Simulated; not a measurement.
# CoNbSn, PBE: a self-consistent calculation at fixed positions

Program: an electronic-structure code (development build), plane waves with its own PAW datasets. The cell matches entry 1525308 of the Crystallography Open Database, at 1.038 times its volume per atom.

## Input

Lengths are in Å, energies in eV and positions fractional. Keys for the starting density, mixing and convergence are left out.

```yaml
crystal:
  lattice:
    - [0.0, 3.013252, 3.013252]
    - [3.013252, 0.0, 3.013252]
    - [3.013252, 3.013252, 0.0]
  atoms:
    - { symbol: Co, position: [0.5, 0.5, 0.5] }
    - { symbol: Nb, position: [0.0, 0.0, 0.0] }
    - { symbol: Sn, position: [0.25, 0.25, 0.25] }
kpoints:
  mp_grid: { grid: [5, 5, 5], shift: [0.0, 0.0, 0.0] }
magnetization:
  spin_polarized: false
scf:
  occupations: { method: fermi_dirac }
  lower_state_search: "off"
hamiltonian:
  pseudopotentials: { kind: paw }
  xc: pbe
basis:
  ecutwfc: 420
```

## Result

- Free energy: -15700.4758 eV per cell, -5233.4919 eV per atom (its zero depends on the PAW datasets)
- Energy extrapolated to zero smearing: -15700.4123 eV per cell
- Valence electrons: 44
- k-points at the start of the run: 10
- Spin: not polarised

Electrons near each atom are the smooth valence density's integral over a sphere (radii in Å: Co 1.39, Nb 1.40, Sn 1.40). The spheres may overlap, only waves up to 11 Å⁻¹ are summed, and the values aren't ionic charges.

| Atom | Electrons |
|---|---|
| Co 1 | 16.68 |
| Nb 2 | 11.39 |
| Sn 3 | 12.94 |

Long-wave Fourier components of the smooth valence density, as its integral over the cell times exp(-iG·r), in electrons:

| h k l | d, Å | Re | Im |
|---|---|---|---|
| 0 0 1 | 3.479 | -5.70 | -9.15 |
| 0 1 0 | 3.479 | -5.70 | -9.15 |
| 1 0 0 | 3.479 | -5.70 | -9.15 |
| 1 1 1 | 3.479 | -5.70 | 9.15 |
| 0 1 1 | 3.013 | 11.2 | 0.00 |
| 1 0 1 | 3.013 | 11.2 | 0.00 |
| 1 1 0 | 3.013 | 11.2 | 0.00 |
| 0 1 -1 | 2.131 | 19.9 | 0.00 |
| 1 0 -1 | 2.131 | 19.9 | 0.00 |
| 1 1 2 | 2.131 | 19.9 | 0.00 |
| 1 2 1 | 2.131 | 19.9 | 0.00 |
| 1 -1 0 | 2.131 | 19.9 | 0.00 |
| 2 1 1 | 2.131 | 19.9 | 0.00 |
| 0 1 2 | 1.817 | -5.67 | 4.45 |

This state isn't known to be the ground state.
